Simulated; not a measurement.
# LuSb, a composed functional: a self-consistent calculation at fixed positions

Program: an electronic-structure code (development build), plane waves with its own PAW datasets. The cell is a known structure type with other elements put in, then strained and with its atoms displaced. It was generated, and needn't be a real material.

## Input

Lengths are in Å, energies in eV and positions fractional. Keys for the starting density, mixing and convergence are left out.

```yaml
crystal:
  lattice:
    - [0.101038, 3.005968, 3.023699]
    - [3.303423, 0.064021, 3.060716]
    - [3.344942, 3.084504, 0.022502]
  atoms:
    - { symbol: Lu, position: [0.955841, 0.983473, 0.037603] }
    - { symbol: Sb, position: [0.46872, 0.473434, 0.478414] }
kpoints:
  mp_grid: { grid: [5, 5, 5], shift: [0.0, 0.0, 0.5] }
magnetization:
  spin_polarized: false
scf:
  occupations: { method: fermi_dirac }
  lower_state_search: "off"
hamiltonian:
  pseudopotentials: { kind: paw }
  xc: { exchange: r2scan, correlation: pbe }
basis:
  ecutwfc: 500
```

## Result

- Free energy: -21242.5283 eV per cell, -10621.2641 eV per atom (its zero depends on the PAW datasets)
- Energy extrapolated to zero smearing: -21242.5272 eV per cell
- Valence electrons: 40
- k-points at the start of the run: 63
- Spin: not polarised

Electrons near each atom are the smooth valence density's integral over a sphere (radii in Å: Lu 1.40, Sb 1.40). The spheres may overlap, only waves up to 11 Å⁻¹ are summed, and the values aren't ionic charges.

| Atom | Electrons |
|---|---|
| Lu 1 | 22.73 |
| Sb 2 | 13.34 |

Long-wave Fourier components of the smooth valence density, as its integral over the cell times exp(-iG·r), in electrons:

| h k l | d, Å | Re | Im |
|---|---|---|---|
| 1 1 1 | 3.647 | 9.58 | -2.28 |
| 0 0 1 | 3.615 | 8.07 | -5.84 |
| 0 1 0 | 3.553 | 8.52 | 0.24 |
| 1 0 0 | 3.498 | 7.94 | 3.12 |
| 0 1 1 | 3.271 | 27.0 | 0.48 |
| 1 1 0 | 3.030 | 24.4 | 9.59 |
| 1 0 1 | 3.011 | 25.5 | 3.63 |
| 1 1 2 | 2.267 | 19.5 | 2.69 |
| 1 2 1 | 2.244 | 18.8 | 7.54 |
| 1 0 -1 | 2.202 | 18.5 | 7.19 |
| 1 -1 0 | 2.167 | 19.8 | 2.55 |
| 0 1 -1 | 2.142 | 18.9 | 4.67 |
| 2 1 1 | 2.130 | 17.0 | 9.46 |
| 1 2 2 | 1.978 | 8.55 | -3.92 |

This state isn't known to be the ground state.
